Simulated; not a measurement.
# CAg2, r2SCAN: a self-consistent calculation at fixed positions

Program: an electronic-structure code (development build), plane waves with its own PAW datasets. The cell is a known structure type with other elements put in, then strained and with its atoms displaced. It was generated, and needn't be a real material.

## Input

Lengths are in Å, energies in eV and positions fractional. Keys for the starting density, mixing and convergence are left out.

```yaml
crystal:
  lattice:
    - [1.47967, 2.562543, -8.9e-05]
    - [-2.956638, -0.001566, -0.000683]
    - [0.001305, -0.00095, 5.649531]
  atoms:
    - { symbol: C, position: [0.085602, 0.056944, 0.982357] }
    - { symbol: Ag, position: [0.371765, 0.705468, 0.315579] }
    - { symbol: Ag, position: [0.632377, 0.377217, 0.690712] }
kpoints:
  mp_grid: { grid: [7, 7, 3], shift: [0.0, 0.0, 0.0] }
magnetization:
  spin_polarized: false
scf:
  occupations: { method: cold, width: 0.0143 }
  lower_state_search: "off"
hamiltonian:
  pseudopotentials: { kind: paw }
  xc: r2scan
basis:
  ecutwfc: 500
```

## Result

- Free energy: -15454.6145 eV per cell, -5151.5382 eV per atom (its zero depends on the PAW datasets)
- Energy extrapolated to zero smearing: -15454.6145 eV per cell
- Valence electrons: 42
- k-points at the start of the run: 74
- Spin: not polarised

Electrons near each atom are the smooth valence density's integral over a sphere (radii in Å: C 1.06, Ag 1.40). The spheres may overlap, only waves up to 11 Å⁻¹ are summed, and the values aren't ionic charges.

| Atom | Electrons |
|---|---|
| C 1 | 3.26 |
| Ag 2 | 18.14 |
| Ag 3 | 18.26 |

Long-wave Fourier components of the smooth valence density, as its integral over the cell times exp(-iG·r), in electrons:

| h k l | d, Å | Re | Im |
|---|---|---|---|
| 0 0 1 | 5.649 | -9.40 | 0.61 |
| 0 0 2 | 2.825 | -15.0 | 1.14 |
| 1 -1 0 | 2.562 | -4.15 | -1.80 |
| 1 0 0 | 2.562 | -13.6 | -0.75 |
| 0 1 0 | 2.560 | -9.31 | 2.31 |
| 1 -1 1 | 2.333 | 21.1 | 4.40 |
| 1 0 -1 | 2.333 | 20.1 | -0.76 |
| 1 -1 -1 | 2.333 | -13.8 | -4.62 |
| 1 0 1 | 2.333 | -6.93 | -0.34 |
| 0 1 -1 | 2.332 | -10.3 | 2.15 |
| 0 1 1 | 2.331 | 20.6 | -5.88 |
| 1 -1 2 | 1.898 | -6.46 | -1.53 |
| 1 0 -2 | 1.898 | 0.11 | -0.60 |
| 1 -1 -2 | 1.897 | 13.9 | 3.49 |

This state isn't known to be the ground state.
